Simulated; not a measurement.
# Au3SiB2, PBE: a self-consistent calculation at fixed positions

Program: an electronic-structure code (development build), plane waves with its own PAW datasets. The cell is a known structure type with other elements put in, then strained and with its atoms displaced. It was generated, and needn't be a real material.

## Input

Lengths are in Å, energies in eV and positions fractional. Keys for the starting density, mixing and convergence are left out.

```yaml
crystal:
  lattice:
    - [2.713631, 4.703732, 0.001054]
    - [-2.712558, 4.703113, 0.000843]
    - [0.000119, 0.000617, 3.059964]
  atoms:
    - { symbol: Au, position: [0.520836, 0.481517, 0.477799] }
    - { symbol: Au, position: [0.488568, 0.033997, 0.531654] }
    - { symbol: Au, position: [0.988635, 0.51131, 0.53005] }
    - { symbol: Si, position: [0.015344, 0.993377, 0.045931] }
    - { symbol: B, position: [0.319138, 0.333602, 0.993223] }
    - { symbol: B, position: [0.660437, 0.680273, 0.992229] }
kpoints:
  mp_grid: { grid: [4, 4, 6], shift: [0.0, 0.0, 0.5] }
magnetization:
  spin_polarized: false
scf:
  occupations: { method: fermi_dirac, width: 0.1463 }
  lower_state_search: "off"
hamiltonian:
  pseudopotentials: { kind: paw }
  xc: pbe
basis:
  ecutwfc: 420
```

## Result

- Free energy: -40389.3786 eV per cell, -6731.5631 eV per atom (its zero depends on the PAW datasets)
- Energy extrapolated to zero smearing: -40389.3084 eV per cell
- Valence electrons: 67
- k-points at the start of the run: 48
- Spin: not polarised

Electrons near each atom are the smooth valence density's integral over a sphere (radii in Å: Au 1.40, Si 1.40, B 1.15). The spheres may overlap, only waves up to 11 Å⁻¹ are summed, and the values aren't ionic charges.

| Atom | Electrons |
|---|---|
| Au 1 | 18.36 |
| Au 2 | 18.50 |
| Au 3 | 18.44 |
| Si 4 | 2.84 |
| B 5 | 3.35 |
| B 6 | 3.14 |

Long-wave Fourier components of the smooth valence density, as its integral over the cell times exp(-iG·r), in electrons:

| h k l | d, Å | Re | Im |
|---|---|---|---|
| 1 1 0 | 4.703 | -15.3 | 1.76 |
| 1 0 0 | 4.701 | -15.0 | 1.65 |
| 0 1 0 | 4.700 | -15.3 | -3.77 |
| 0 0 1 | 3.060 | -31.2 | 2.82 |
| 2 1 0 | 2.715 | -7.58 | 0.14 |
| 1 2 0 | 2.715 | -6.97 | 1.85 |
| 1 -1 0 | 2.713 | -7.46 | -6.97 |
| 1 1 1 | 2.565 | 8.60 | -6.75 |
| 1 0 1 | 2.565 | 9.42 | -0.29 |
| 0 1 1 | 2.564 | 9.66 | 3.85 |
| 1 1 -1 | 2.564 | 9.20 | 4.19 |
| 0 1 -1 | 2.564 | 9.41 | 1.31 |
| 1 0 -1 | 2.564 | 9.07 | -2.50 |
| 2 2 0 | 2.352 | 26.2 | -2.86 |

This state isn't known to be the ground state.
